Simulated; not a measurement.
# Co4Ge4, PBEsol: a self-consistent calculation at fixed positions

Program: an electronic-structure code (development build), plane waves with its own PAW datasets. The cell is a known structure type with other elements put in, then strained and with its atoms displaced. It was generated, and needn't be a real material.

## Input

Lengths are in Å, energies in eV and positions fractional. Keys for the starting density, mixing and convergence are left out.

```yaml
crystal:
  lattice:
    - [6.096344, -0.002998, -0.131369]
    - [-0.002678, 5.467025, 0.069915]
    - [-0.072994, 0.043486, 3.341026]
  atoms:
    - { symbol: Co, position: [0.196787, 0.005981, 0.254753], spin: 3, spin_axis: [0.71558, -0.42606, -0.55355] }
    - { symbol: Co, position: [0.809767, 0.993427, 0.758362], spin: 3, spin_axis: [0.40831, 0.41115, -0.81501] }
    - { symbol: Co, position: [0.694563, 0.491919, 0.760621], spin: 3, spin_axis: [-0.16423, -0.96216, 0.21741] }
    - { symbol: Co, position: [0.307956, 0.509084, 0.238003], spin: 3, spin_axis: [0.86551, -0.13661, -0.4819] }
    - { symbol: Ge, position: [0.590472, 0.180044, 0.245391] }
    - { symbol: Ge, position: [0.413642, 0.817032, 0.765765] }
    - { symbol: Ge, position: [0.097491, 0.321301, 0.760799] }
    - { symbol: Ge, position: [0.915088, 0.674691, 0.242309] }
kpoints:
  mp_grid: { grid: [3, 4, 5], shift: [0.5, 0.0, 0.0] }
magnetization:
  noncollinear: true
  spin_orbit: false
scf:
  occupations: { method: fermi_dirac }
hamiltonian:
  pseudopotentials: { kind: paw }
  xc: pbesol
basis:
  ecutwfc: 420
```

## Result

- Free energy: -37387.3830 eV per cell, -4673.4229 eV per atom (its zero depends on the PAW datasets)
- Energy extrapolated to zero smearing: -37387.2477 eV per cell
- Valence electrons: 124
- k-points at the start of the run: 60
- Spin: spinor wavefunctions, with every site's spin moment under 0.01 μB

Electrons near each atom are the smooth valence density's integral over a sphere (radii in Å: Co 1.39, Ge 1.40). The spheres may overlap, only waves up to 11 Å⁻¹ are summed, and the values aren't ionic charges.

| Atom | Electrons |
|---|---|
| Co 1 | 16.89 |
| Co 2 | 16.86 |
| Co 3 | 16.88 |
| Co 4 | 16.93 |
| Ge 5 | 13.17 |
| Ge 6 | 13.18 |
| Ge 7 | 13.22 |
| Ge 8 | 13.20 |

Long-wave Fourier components of the smooth valence density, as its integral over the cell times exp(-iG·r), in electrons:

| h k l | d, Å | Re | Im |
|---|---|---|---|
| 1 0 0 | 6.092 | -0.29 | -0.69 |
| 0 1 0 | 5.466 | -0.65 | 0.11 |
| 1 -1 0 | 4.069 | 3.38 | 0.00 |
| 1 1 0 | 4.068 | 3.88 | 0.21 |
| 0 0 1 | 3.338 | 4.72 | -0.07 |
| 2 0 0 | 3.046 | -22.0 | 0.24 |
| 1 0 -1 | 2.982 | 25.9 | 0.24 |
| 0 1 1 | 2.882 | -1.38 | 0.51 |
| 1 0 1 | 2.875 | -26.7 | 0.53 |
| 0 1 -1 | 2.817 | -1.61 | 0.46 |
| 0 2 0 | 2.733 | 24.7 | -0.56 |
| 2 -1 0 | 2.661 | 30.6 | -1.16 |
| 2 1 0 | 2.661 | -30.6 | 1.78 |
| 1 -1 -1 | 2.644 | 26.6 | -0.03 |

This state isn't known to be the ground state.
